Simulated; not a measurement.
# Pt4Gd4, PBE +U: a self-consistent calculation at fixed positions

Program: an electronic-structure code (development build), plane waves with its own PAW datasets. The cell is strained, with displaced atoms. It was generated, and needn't be a real material.

## Input

Lengths are in Å, energies in eV and positions fractional. Keys for the starting density, mixing and convergence are left out.

```yaml
crystal:
  lattice:
    - [7.137947, 0.05249, 0.058135]
    - [0.032664, 4.500486, -0.048432]
    - [0.045232, -0.060557, 5.700931]
  atoms:
    - { symbol: Pt, position: [0.051393, 0.290227, 0.652604], spin: 0.0 }
    - { symbol: Pt, position: [0.493657, 0.733898, 0.175981], spin: 0.0 }
    - { symbol: Pt, position: [0.560167, 0.250753, 0.871115], spin: 0.0 }
    - { symbol: Pt, position: [0.98155, 0.735143, 0.327006], spin: 0.0 }
    - { symbol: Gd, position: [0.195274, 0.246205, 0.163979], spin: 7.0 }
    - { symbol: Gd, position: [0.353636, 0.85479, 0.666816], spin: 7.0 }
    - { symbol: Gd, position: [0.696198, 0.331698, 0.35117], spin: 7.0 }
    - { symbol: Gd, position: [0.815132, 0.786441, 0.844011], spin: 7.0 }
kpoints:
  mp_grid: { grid: [3, 4, 3], shift: [0.0, 0.0, 0.5] }
magnetization:
  spin_polarized: true
scf:
  occupations: { method: gaussian, width: 0.0249 }
hamiltonian:
  pseudopotentials: { kind: paw }
  xc: pbe
  hubbard:
    projectors: all-electron-ortho-atomic
    sites: [{ species: Gd, l: f, u_eff: 5.22 }]
basis:
  ecutwfc: 420
```

## Result

- Free energy: -87428.3933 eV per cell, -10928.5492 eV per atom (its zero depends on the PAW datasets)
- Energy extrapolated to zero smearing: -87428.3925 eV per cell
- Valence electrons: 144
- k-points at the start of the run: 19
- Spin: collinear
- Total spin moment of the cell: about 28.8 μB

Electrons near each atom are the smooth valence density's integral over a sphere (radii in Å: Pt 1.40, Gd 1.40). The spheres may overlap, only waves up to 11 Å⁻¹ are summed, and the values aren't ionic charges. The spin moments are the program's own, from other spheres that don't overlap.

| Atom | Electrons | Spin moment, μB |
|---|---|---|
| Pt 1 | 17.00 | -0.07 |
| Pt 2 | 17.12 | -0.06 |
| Pt 3 | 17.15 | -0.06 |
| Pt 4 | 17.04 | -0.07 |
| Gd 5 | 15.74 | 7.04 |
| Gd 6 | 15.79 | 7.00 |
| Gd 7 | 15.89 | 6.97 |
| Gd 8 | 15.77 | 7.02 |

Long-wave Fourier components of the smooth valence density, as the integral over the cell of the density times exp(-iG·r), in electrons:

| h k l | d, Å | Re | Im |
|---|---|---|---|
| 1 0 0 | 7.137 | -3.01 | 4.09 |
| 0 0 1 | 5.699 | 1.19 | -3.17 |
| 0 1 0 | 4.499 | -1.38 | -1.14 |
| 1 0 1 | 4.489 | -18.5 | 2.09 |
| 1 0 -1 | 4.418 | -16.8 | 4.60 |
| 1 1 0 | 3.832 | -9.28 | -10.2 |
| 1 -1 0 | 3.781 | 0.63 | -6.79 |
| 0 1 -1 | 3.569 | -1.85 | -12.7 |
| 2 0 0 | 3.568 | 14.2 | -7.16 |
| 0 1 1 | 3.495 | 8.22 | 12.4 |
| 1 1 -1 | 3.194 | -8.41 | 16.7 |
| 1 -1 1 | 3.190 | 14.4 | -4.79 |
| 1 1 1 | 3.166 | -10.8 | 4.48 |
| 1 -1 -1 | 3.112 | 21.0 | 8.81 |

This state isn't known to be the ground state.
